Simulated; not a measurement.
# Ag3BO3, a composed functional: a self-consistent calculation at fixed positions

Program: an electronic-structure code (development build), plane waves with its own PAW datasets. The cell matches entry 1509905 of the Crystallography Open Database, at 1.007 times its volume per atom.

## Input

Lengths are in Å, energies in eV and positions fractional. Keys for the starting density, mixing and convergence are left out.

```yaml
crystal:
  lattice:
    - [4.948647, 2.857103, 1.129773]
    - [-4.948647, 2.857103, 1.129773]
    - [0.0, -5.714206, 1.129773]
  atoms:
    - { symbol: Ag, position: [0.5005, 0.4995, 0.0] }
    - { symbol: Ag, position: [0.0, 0.5005, 0.4995] }
    - { symbol: Ag, position: [0.4995, 0.0, 0.5005] }
    - { symbol: B, position: [0.0, 0.0, 0.0] }
    - { symbol: O, position: [0.862, 0.138, 0.0] }
    - { symbol: O, position: [0.0, 0.862, 0.138] }
    - { symbol: O, position: [0.138, 0.0, 0.862] }
kpoints:
  mp_grid: { grid: [3, 3, 3], shift: [0, 0, 0] }
magnetization:
  spin_polarized: false
scf:
  occupations: { method: cold, width: 0.0617 }
hamiltonian:
  pseudopotentials: { kind: paw }
  xc:
    exchange: pbe
    correlation: pbe
    exx: { coeff: 0.263, omega: 0.281 }
basis:
  ecutwfc: 420
```

## Result

The hybrid ran on the mesh above. Its free energy and density were then corrected to a 6×6×6 mesh, by adding the change that a PBE run showed between the two meshes.

- Free energy: -24637.9496 eV per cell, -3519.7071 eV per atom (its zero depends on the PAW datasets)
- Valence electrons: 78
- k-points at the start of the run: 6
- Spin: not polarised

Electrons near each atom are the smooth valence density's integral over a sphere (radii in Å: Ag 1.40, B 1.15, O 0.95). The spheres may overlap, only waves up to 11 Å⁻¹ are summed, and the values aren't ionic charges.

| Atom | Electrons |
|---|---|
| Ag 1 | 18.04 |
| Ag 2 | 18.04 |
| Ag 3 | 18.04 |
| B 4 | 5.47 |
| O 5 | 5.89 |
| O 6 | 5.89 |
| O 7 | 5.89 |

Long-wave Fourier components of the smooth valence density, as its integral over the cell times exp(-iG·r), in electrons:

| h k l | d, Å | Re | Im |
|---|---|---|---|
| 0 1 -1 | 4.949 | -7.87 | -3.14 |
| 1 0 -1 | 4.949 | -7.87 | 3.14 |
| 1 -1 0 | 4.949 | -7.87 | -3.14 |
| 0 1 0 | 3.152 | -1.14 | 0.00 |
| 1 0 0 | 3.152 | -1.14 | 0.00 |
| 0 0 1 | 3.152 | -1.14 | 0.00 |
| 1 1 -2 | 2.857 | -14.3 | 0.00 |
| 1 -2 1 | 2.857 | -14.3 | 0.00 |
| 2 -1 -1 | 2.857 | -14.3 | 0.00 |
| 1 1 -1 | 2.658 | 38.4 | 0.00 |
| 1 -1 1 | 2.658 | 38.4 | 0.00 |
| 1 -1 -1 | 2.658 | 38.4 | 0.00 |
| 0 2 -2 | 2.474 | 28.3 | -8.94 |
| 2 0 -2 | 2.474 | 28.3 | 8.94 |

This state isn't known to be the ground state.
